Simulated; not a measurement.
# Na, r2SCAN: a self-consistent calculation at fixed positions

Program: an electronic-structure code (development build), plane waves with its own PAW datasets. The system is an isolated atom, molecule or cluster in a periodic box.

## Input

Lengths are in Å, energies in eV and positions fractional. Keys for the starting density, mixing and convergence are left out.

```yaml
crystal:
  lattice:
    - [10.599203, 0.0, 0.0]
    - [0.0, 11.251304, 0.0]
    - [0.0, 0.0, 10.573805]
  atoms:
    - { symbol: Na, position: [0.346861, 0.867929, 0.200094] }
kpoints:
  mp_grid: { grid: [1, 1, 1], shift: [0.0, 0.0, 0.0] }
magnetization:
  spin_polarized: false
scf:
  occupations: { method: fermi_dirac }
  lower_state_search: "off"
hamiltonian:
  pseudopotentials: { kind: paw }
  xc: r2scan
basis:
  ecutwfc: 500
```

## Result

- Free energy: -1487.3433 eV per cell, -1487.3433 eV per atom (its zero depends on the PAW datasets)
- Energy extrapolated to zero smearing: -1487.2740 eV per cell
- Valence electrons: 9
- k-points at the start of the run: 1
- Spin: not polarised

Electrons near each atom are the smooth valence density's integral over a sphere (radii in Å: Na 1.40). The spheres may overlap, only waves up to 11 Å⁻¹ are summed, and the values aren't ionic charges.

| Atom | Electrons |
|---|---|
| Na 1 | 8.14 |

Long-wave Fourier components of the smooth valence density, as its integral over the cell times exp(-iG·r), in electrons:

| h k l | d, Å | Re | Im |
|---|---|---|---|
| 0 1 0 | 11.251 | 5.82 | 6.36 |
| 1 0 0 | 10.599 | -4.90 | -7.04 |
| 0 0 1 | 10.574 | 2.64 | -8.16 |
| 1 1 0 | 7.715 | 1.82 | -8.09 |
| 1 -1 0 | 7.715 | -8.22 | -1.09 |
| 0 1 1 | 7.705 | 7.54 | -3.44 |
| 0 1 -1 | 7.705 | -4.09 | 7.21 |
| 1 0 1 | 7.486 | -7.89 | 2.40 |
| 1 0 -1 | 7.486 | 4.98 | -6.58 |
| 1 1 1 | 6.232 | -6.90 | -4.09 |
| 1 1 -1 | 6.232 | 7.99 | -0.74 |
| 1 -1 1 | 6.232 | -3.46 | 7.24 |
| 1 -1 -1 | 6.232 | -1.45 | -7.89 |
| 0 2 0 | 5.626 | -0.70 | 7.85 |

This state isn't known to be the ground state.
